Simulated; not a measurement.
# Co2TiSn, HSE06: a self-consistent calculation at fixed positions

Program: an electronic-structure code (development build), plane waves with its own PAW datasets. The cell is a known structure type with other elements put in, then strained and with its atoms displaced. It was generated, and needn't be a real material.

## Input

Lengths are in Å, energies in eV and positions fractional. Keys for the starting density, mixing and convergence are left out.

```yaml
crystal:
  lattice:
    - [-0.010221, 3.087313, 3.120184]
    - [2.872577, 0.041631, 3.068332]
    - [2.971268, 3.134152, -0.05706]
  atoms:
    - { symbol: Co, position: [0.256783, 0.245819, 0.250195] }
    - { symbol: Co, position: [0.756792, 0.739783, 0.757485] }
    - { symbol: Ti, position: [0.994496, 0.999853, 0.003289] }
    - { symbol: Sn, position: [0.490658, 0.524965, 0.486468] }
kpoints:
  mp_grid: { grid: [3, 4, 3], shift: [0, 0, 0] }
magnetization:
  spin_polarized: false
scf:
  occupations: { method: gaussian, width: 0.124 }
hamiltonian:
  pseudopotentials: { kind: paw }
  xc: hse06
basis:
  ecutwfc: 420
```

## Result

The hybrid ran on the mesh above. Its free energy and density were then corrected to a 5×5×5 mesh, by adding the change that a PBE run showed between the two meshes.

- Free energy: -18775.6036 eV per cell, -4693.9009 eV per atom (its zero depends on the PAW datasets)
- Valence electrons: 60
- k-points at the start of the run: 19
- Spin: not polarised

Electrons near each atom are the smooth valence density's integral over a sphere (radii in Å: Co 1.39, Ti 1.40, Sn 1.40). The spheres may overlap, only waves up to 11 Å⁻¹ are summed, and the values aren't ionic charges.

| Atom | Electrons |
|---|---|
| Co 1 | 16.95 |
| Co 2 | 16.93 |
| Ti 3 | 10.96 |
| Sn 4 | 12.60 |

Long-wave Fourier components of the smooth valence density, as the integral over the cell of the density times exp(-iG·r), in electrons:

| h k l | d, Å | Re | Im |
|---|---|---|---|
| 0 0 1 | 3.593 | -0.48 | -0.98 |
| 1 0 0 | 3.518 | -1.12 | -0.26 |
| 1 1 1 | 3.503 | -1.23 | 0.25 |
| 0 1 0 | 3.437 | -1.51 | 1.40 |
| 1 1 0 | 3.121 | -10.0 | -0.63 |
| 1 0 1 | 3.089 | -10.0 | 3.05 |
| 0 1 1 | 2.925 | -10.1 | -1.26 |
| 0 1 -1 | 2.196 | 31.6 | 0.15 |
| 2 1 1 | 2.195 | 31.8 | -0.80 |
| 1 0 -1 | 2.174 | 31.6 | -0.24 |
| 1 1 2 | 2.156 | 31.3 | -0.56 |
| 1 2 1 | 2.097 | 30.4 | -0.38 |
| 1 -1 0 | 2.093 | 30.3 | -0.41 |
| 1 1 -1 | 1.894 | -1.10 | 1.12 |

This state isn't known to be the ground state. Spin polarisation was switched off, and a magnetic state may lie much lower.
